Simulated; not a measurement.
# ZnCd2, PBE: a self-consistent calculation at fixed positions

Program: an electronic-structure code (development build), plane waves with its own PAW datasets. The cell is a known structure type with other elements put in, then strained and with its atoms displaced. It was generated, and needn't be a real material.

## Input

Lengths are in Å, energies in eV and positions fractional. Keys for the starting density, mixing and convergence are left out.

```yaml
crystal:
  lattice:
    - [-0.025904, 2.933403, 3.012658]
    - [2.971929, 0.020747, 2.966007]
    - [3.015234, 2.930056, -0.022557]
  atoms:
    - { symbol: Zn, position: [0.021245, 0.939749, 0.019729] }
    - { symbol: Cd, position: [0.155287, 0.289126, 0.280455] }
    - { symbol: Cd, position: [0.736741, 0.669028, 0.806189] }
kpoints:
  mp_grid: { grid: [5, 5, 5], shift: [0.0, 0.0, 0.5] }
magnetization:
  spin_polarized: false
scf:
  occupations: { method: fermi_dirac }
  lower_state_search: "off"
hamiltonian:
  pseudopotentials: { kind: paw }
  xc: pbe
basis:
  ecutwfc: 420
```

## Result

- Free energy: -19826.1181 eV per cell, -6608.7060 eV per atom (its zero depends on the PAW datasets)
- Energy extrapolated to zero smearing: -19826.1022 eV per cell
- Valence electrons: 52
- k-points at the start of the run: 63
- Spin: not polarised

Electrons near each atom are the smooth valence density's integral over a sphere (radii in Å: Zn 1.40, Cd 1.40). The spheres may overlap, only waves up to 11 Å⁻¹ are summed, and the values aren't ionic charges.

| Atom | Electrons |
|---|---|
| Zn 1 | 11.92 |
| Cd 2 | 19.12 |
| Cd 3 | 19.08 |

Long-wave Fourier components of the smooth valence density, as its integral over the cell times exp(-iG·r), in electrons:

| h k l | d, Å | Re | Im |
|---|---|---|---|
| 1 0 0 | 3.464 | 16.0 | 1.25 |
| 0 0 1 | 3.459 | 11.3 | -1.75 |
| 1 1 1 | 3.426 | 10.1 | 1.32 |
| 0 1 0 | 3.393 | -2.30 | 1.93 |
| 0 1 1 | 3.006 | -17.3 | 5.76 |
| 1 1 0 | 3.000 | -15.6 | -10.0 |
| 1 0 1 | 2.921 | -16.8 | -3.80 |
| 1 0 -1 | 2.148 | 22.9 | 11.2 |
| 2 1 1 | 2.102 | 23.0 | 9.68 |
| 1 1 2 | 2.101 | 26.0 | -1.46 |
| 1 2 1 | 2.099 | 22.6 | 8.91 |
| 1 -1 0 | 2.089 | 20.9 | 0.01 |
| 0 1 -1 | 2.084 | 21.6 | 9.95 |
| 0 1 2 | 1.821 | 8.94 | -0.61 |

This state isn't known to be the ground state.
